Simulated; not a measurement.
# Ni2RhSe2Pb2, PBE: a self-consistent calculation at fixed positions

Program: an electronic-structure code (development build), plane waves with its own PAW datasets. The cell is a crystal's, with a point defect. It was generated, and needn't be a real material.

## Input

Lengths are in Å, energies in eV and positions fractional. Keys for the starting density, mixing and convergence are left out.

```yaml
crystal:
  lattice:
    - [2.71553, 4.781482, -0.027762]
    - [-2.788161, 4.823415, -0.0352]
    - [0.030517, -3.232452, 4.692702]
  atoms:
    - { symbol: Ni, position: [0.009428, 0.010013, 0.511217] }
    - { symbol: Rh, position: [0.506742, 0.98641, 0.51578] }
    - { symbol: Ni, position: [0.021291, 0.484888, 0.506113] }
    - { symbol: Se, position: [0.27946, 0.243588, 0.815167] }
    - { symbol: Se, position: [0.691722, 0.742508, 0.134814] }
    - { symbol: Pb, position: [0.486754, 0.523237, 0.513372] }
    - { symbol: Pb, position: [0.005406, 0.989136, 0.983205] }
kpoints:
  mp_grid: { grid: [4, 4, 4], shift: [0.0, 0.0, 0.5] }
magnetization:
  spin_polarized: false
scf:
  occupations: { method: fermi_dirac }
  lower_state_search: "off"
hamiltonian:
  pseudopotentials: { kind: paw }
  xc: pbe
basis:
  ecutwfc: 420
```

## Result

- Free energy: -52832.9458 eV per cell, -7547.5637 eV per atom (its zero depends on the PAW datasets)
- Energy extrapolated to zero smearing: -52832.8859 eV per cell
- Valence electrons: 113
- k-points at the start of the run: 32
- Spin: not polarised

Electrons near each atom are the smooth valence density's integral over a sphere (radii in Å: Ni 1.38, Rh 1.40, Se 1.40, Pb 1.40). The spheres may overlap, only waves up to 11 Å⁻¹ are summed, and the values aren't ionic charges.

| Atom | Electrons |
|---|---|
| Ni 1 | 18.24 |
| Rh 2 | 16.90 |
| Ni 3 | 17.84 |
| Se 4 | 16.03 |
| Se 5 | 15.26 |
| Pb 6 | 12.13 |
| Pb 7 | 12.04 |

Long-wave Fourier components of the smooth valence density, as its integral over the cell times exp(-iG·r), in electrons:

| h k l | d, Å | Re | Im |
|---|---|---|---|
| 0 0 1 | 4.671 | -31.4 | 7.34 |
| 1 1 -1 | 4.561 | 6.10 | 1.99 |
| 0 1 0 | 4.534 | 13.7 | 0.88 |
| 1 0 0 | 4.488 | 10.5 | -4.29 |
| 0 1 -1 | 3.980 | -15.1 | 1.01 |
| 1 1 0 | 3.937 | -18.1 | -5.32 |
| 1 0 -1 | 3.936 | -22.8 | 3.88 |
| 1 1 -2 | 2.848 | 17.6 | -5.75 |
| 0 1 1 | 2.819 | 20.8 | 5.80 |
| 1 0 1 | 2.812 | 11.3 | 6.53 |
| 1 2 -1 | 2.785 | 17.2 | 2.12 |
| 1 -1 0 | 2.752 | 23.5 | 6.05 |
| 2 1 -1 | 2.749 | 23.9 | 0.07 |
| 0 1 -2 | 2.430 | -7.95 | 4.90 |

This state isn't known to be the ground state.
